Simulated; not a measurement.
# Co2Si2La, a composed functional: a self-consistent calculation at fixed positions

Program: an electronic-structure code (development build), plane waves with its own PAW datasets. The cell is a known structure type with other elements put in, at an estimated volume. It was generated, and needn't be a real material.

## Input

Lengths are in Å, energies in eV and positions fractional. Keys for the starting density, mixing and convergence are left out.

```yaml
crystal:
  lattice:
    - [0.0, 4.146867, 0.0]
    - [4.146867, 0.0, 0.0]
    - [2.073434, 2.073434, -4.818958]
  atoms:
    - { symbol: Co, position: [0.75, 0.25, 0.5] }
    - { symbol: Co, position: [0.25, 0.75, 0.5] }
    - { symbol: Si, position: [0.375, 0.375, 0.25] }
    - { symbol: Si, position: [0.625, 0.625, 0.75] }
    - { symbol: La, position: [0.0, 0.0, 0.0] }
kpoints:
  mp_grid: { grid: [3, 3, 3], shift: [0, 0, 0] }
magnetization:
  spin_polarized: false
scf:
  occupations: { method: fermi_dirac, width: 0.1053 }
hamiltonian:
  pseudopotentials: { kind: paw }
  xc: { preset: r2scan0, exx: 0.075 }
basis:
  ecutwfc: 500
```

## Result

The hybrid ran on the mesh above. Its free energy and density were then corrected to a 5×5×4 mesh, by adding the change that an r2SCAN run showed between the two meshes.

- Free energy: -17806.3675 eV per cell, -3561.2735 eV per atom (its zero depends on the PAW datasets)
- Valence electrons: 53
- k-points at the start of the run: 6
- Spin: not polarised

Electrons near each atom are the smooth valence density's integral over a sphere (radii in Å: Co 1.39, Si 1.40, La 1.40). The spheres may overlap, only waves up to 11 Å⁻¹ are summed, and the values aren't ionic charges.

| Atom | Electrons |
|---|---|
| Co 1 | 16.84 |
| Co 2 | 16.84 |
| Si 3 | 3.65 |
| Si 4 | 3.65 |
| La 5 | 8.30 |

Long-wave Fourier components of the smooth valence density, as its integral over the cell times exp(-iG·r), in electrons:

| h k l | d, Å | Re | Im |
|---|---|---|---|
| 0 0 1 | 4.819 | -22.9 | 0.00 |
| 0 1 0 | 3.809 | 3.05 | 0.00 |
| 0 1 1 | 3.809 | 3.05 | 0.00 |
| 1 0 0 | 3.809 | 3.05 | 0.00 |
| 1 0 1 | 3.809 | 3.05 | 0.00 |
| 1 1 1 | 2.932 | -19.3 | 0.00 |
| 1 -1 0 | 2.932 | -19.3 | 0.00 |
| 0 1 2 | 2.540 | 3.64 | 0.00 |
| 0 1 -1 | 2.540 | 3.64 | 0.00 |
| 1 0 2 | 2.540 | 3.64 | 0.00 |
| 1 0 -1 | 2.540 | 3.64 | 0.00 |
| 1 1 0 | 2.505 | 25.5 | 0.00 |
| 1 -1 1 | 2.505 | 25.5 | 0.00 |
| 1 -1 -1 | 2.505 | 25.5 | 0.00 |

This state isn't known to be the ground state.
